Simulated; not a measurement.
# Ni2As2, r2SCAN: a self-consistent calculation at fixed positions

Program: an electronic-structure code (development build), plane waves with its own PAW datasets. The cell is a known structure type with other elements put in, at an estimated volume. It was generated, and needn't be a real material.

## Input

Lengths are in Å, energies in eV and positions fractional. Keys for the starting density, mixing and convergence are left out.

```yaml
crystal:
  lattice:
    - [2.57341302, 2.57341302, 0.0]
    - [-2.57341302, 2.57341302, 0.0]
    - [0.0, 0.0, 5.14682604]
  atoms:
    - { symbol: Ni, position: [0.0, 0.0, 0.0], spin: 3.0 }
    - { symbol: Ni, position: [0.5, 0.5, 0.5], spin: 3.0 }
    - { symbol: As, position: [0.0, 0.0, 0.5] }
    - { symbol: As, position: [0.5, 0.5, 0.0] }
kpoints:
  mp_grid: { grid: [5, 5, 4], shift: [0.0, 0.0, 0.5] }
magnetization:
  spin_polarized: true
scf:
  occupations: { method: fermi_dirac }
hamiltonian:
  pseudopotentials: { kind: paw }
  xc: r2scan
basis:
  ecutwfc: 500
```

## Result

- Free energy: -21419.2591 eV per cell, -5354.8148 eV per atom (its zero depends on the PAW datasets)
- Energy extrapolated to zero smearing: -21419.2080 eV per cell
- Valence electrons: 66
- k-points at the start of the run: 12
- Spin: collinear, with every site's spin moment under 0.01 μB

Electrons near each atom are the smooth valence density's integral over a sphere (radii in Å: Ni 1.38, As 1.40). The spheres may overlap, only waves up to 11 Å⁻¹ are summed, and the values aren't ionic charges.

| Atom | Electrons |
|---|---|
| Ni 1 | 17.46 |
| Ni 2 | 17.46 |
| As 3 | 14.03 |
| As 4 | 14.03 |

Long-wave Fourier components of the smooth valence density, as the integral over the cell of the density times exp(-iG·r), in electrons:

| h k l | d, Å | Re | Im |
|---|---|---|---|
| 0 1 1 | 2.971 | 7.18 | 0.00 |
| 0 1 -1 | 2.971 | 7.18 | 0.00 |
| 1 0 1 | 2.971 | 7.18 | 0.00 |
| 1 0 -1 | 2.971 | 7.18 | 0.00 |
| 0 0 2 | 2.573 | 42.9 | 0.00 |
| 1 1 0 | 2.573 | 42.9 | 0.00 |
| 1 -1 0 | 2.573 | 42.9 | 0.00 |
| 0 2 0 | 1.820 | 32.3 | 0.00 |
| 1 1 2 | 1.820 | 32.3 | 0.00 |
| 1 1 -2 | 1.820 | 32.3 | 0.00 |
| 1 -1 2 | 1.820 | 32.3 | 0.00 |
| 1 -1 -2 | 1.820 | 32.3 | 0.00 |
| 2 0 0 | 1.820 | 32.3 | 0.00 |
| 0 1 3 | 1.552 | 5.73 | 0.00 |

This state isn't known to be the ground state.
